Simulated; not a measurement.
# VKF3, a composed functional: a self-consistent calculation at fixed positions

Program: an electronic-structure code (development build), plane waves with its own PAW datasets. The cell is a known structure type with other elements put in, at an estimated volume. It was generated, and needn't be a real material.

## Input

Lengths are in Å, energies in eV and positions fractional. Keys for the starting density, mixing and convergence are left out.

```yaml
crystal:
  lattice:
    - [4.216328, 0.0, 0.0]
    - [0.0, 4.216328, 0.0]
    - [0.0, 0.0, 4.216328]
  atoms:
    - { symbol: V, position: [0.0, 0.0, 0.0], spin: 2.0 }
    - { symbol: K, position: [0.5, 0.5, 0.5], spin: 0.0 }
    - { symbol: F, position: [0.5, 0.0, 0.0], spin: 0.0 }
    - { symbol: F, position: [0.0, 0.5, 0.0], spin: 0.0 }
    - { symbol: F, position: [0.0, 0.0, 0.5], spin: 0.0 }
kpoints:
  mp_grid: { grid: [4, 4, 4], shift: [0, 0, 0] }
magnetization:
  spin_polarized: true
scf:
  occupations: { method: fermi_dirac }
hamiltonian:
  pseudopotentials: { kind: paw }
  xc:
    exchange: pbe
    correlation: pbe
    exx: { coeff: 0.15, omega: 0.255 }
basis:
  ecutwfc: 420
```

## Result

- Free energy: -6880.5239 eV per cell, -1376.1048 eV per atom (its zero depends on the PAW datasets)
- Energy extrapolated to zero smearing: -6880.5239 eV per cell
- Valence electrons: 43
- k-points at the start of the run: 10
- Spin: collinear
- Total spin moment of the cell: about 3.0 μB

Electrons near each atom are the smooth valence density's integral over a sphere (radii in Å: V 1.40, K 1.40, F 0.96). The spheres may overlap, only waves up to 11 Å⁻¹ are summed, and the values aren't ionic charges. The spin moments are the program's own, from other spheres that don't overlap.

| Atom | Electrons | Spin moment, μB |
|---|---|---|
| V 1 | 12.13 | 2.29 |
| K 2 | 7.80 | 0.00 |
| F 3 | 6.74 | 0.03 |
| F 4 | 6.74 | 0.03 |
| F 5 | 6.74 | 0.03 |

Long-wave Fourier components of the smooth valence density, as its integral over the cell times exp(-iG·r), in electrons:

| h k l | d, Å | Re | Im |
|---|---|---|---|
| 0 0 1 | 4.216 | 9.91 | 0.00 |
| 0 1 0 | 4.216 | 9.91 | 0.00 |
| 1 0 0 | 4.216 | 9.91 | 0.00 |
| 0 1 1 | 2.981 | 7.84 | 0.00 |
| 0 1 -1 | 2.981 | 7.84 | 0.00 |
| 1 0 1 | 2.981 | 7.84 | 0.00 |
| 1 0 -1 | 2.981 | 7.84 | 0.00 |
| 1 1 0 | 2.981 | 7.84 | 0.00 |
| 1 -1 0 | 2.981 | 7.84 | 0.00 |
| 1 1 1 | 2.434 | -11.3 | 0.00 |
| 1 1 -1 | 2.434 | -11.3 | 0.00 |
| 1 -1 1 | 2.434 | -11.3 | 0.00 |
| 1 -1 -1 | 2.434 | -11.3 | 0.00 |
| 0 0 2 | 2.108 | 22.1 | 0.00 |

This state isn't known to be the ground state.
